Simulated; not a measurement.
# LaP, PBE: a self-consistent calculation at fixed positions

Program: an electronic-structure code (development build), plane waves with its own PAW datasets. The cell matches entry 9008659 of the Crystallography Open Database, at 1.015 times its volume per atom.

## Input

Lengths are in Å, energies in eV and positions fractional. Keys for the starting density, mixing and convergence are left out.

```yaml
crystal:
  lattice:
    - [0.0, 3.021523, 3.021523]
    - [3.021523, 0.0, 3.021523]
    - [3.021523, 3.021523, 0.0]
  atoms:
    - { symbol: La, position: [0.0, 0.0, 0.0] }
    - { symbol: P, position: [0.5, 0.5, 0.5] }
kpoints:
  mp_grid: { grid: [5, 5, 5], shift: [0.0, 0.0, 0.0] }
magnetization:
  spin_polarized: false
scf:
  occupations: { method: fermi_dirac }
  lower_state_search: "off"
hamiltonian:
  pseudopotentials: { kind: paw }
  xc: pbe
basis:
  ecutwfc: 420
```

## Result

- Free energy: -7008.9476 eV per cell, -3504.4738 eV per atom (its zero depends on the PAW datasets)
- Energy extrapolated to zero smearing: -7008.9379 eV per cell
- Valence electrons: 16
- k-points at the start of the run: 10
- Spin: not polarised

Electrons near each atom are the smooth valence density's integral over a sphere (radii in Å: La 1.40, P 1.39). The spheres may overlap, only waves up to 11 Å⁻¹ are summed, and the values aren't ionic charges.

| Atom | Electrons |
|---|---|
| La 1 | 8.18 |
| P 2 | 4.52 |

Long-wave Fourier components of the smooth valence density, as its integral over the cell times exp(-iG·r), in electrons:

| h k l | d, Å | Re | Im |
|---|---|---|---|
| 1 1 1 | 3.489 | 2.55 | 0.00 |
| 0 1 0 | 3.489 | 2.55 | 0.00 |
| 1 0 0 | 3.489 | 2.55 | 0.00 |
| 0 0 1 | 3.489 | 2.55 | 0.00 |
| 0 1 1 | 3.022 | 5.92 | 0.00 |
| 1 0 1 | 3.022 | 5.92 | 0.00 |
| 1 1 0 | 3.022 | 5.92 | 0.00 |
| 1 1 2 | 2.136 | 2.28 | 0.00 |
| 1 -1 0 | 2.136 | 2.28 | 0.00 |
| 1 2 1 | 2.136 | 2.28 | 0.00 |
| 2 1 1 | 2.136 | 2.28 | 0.00 |
| 0 1 -1 | 2.136 | 2.28 | 0.00 |
| 1 0 -1 | 2.136 | 2.28 | 0.00 |
| 0 2 1 | 1.822 | 0.94 | 0.00 |

This state isn't known to be the ground state.
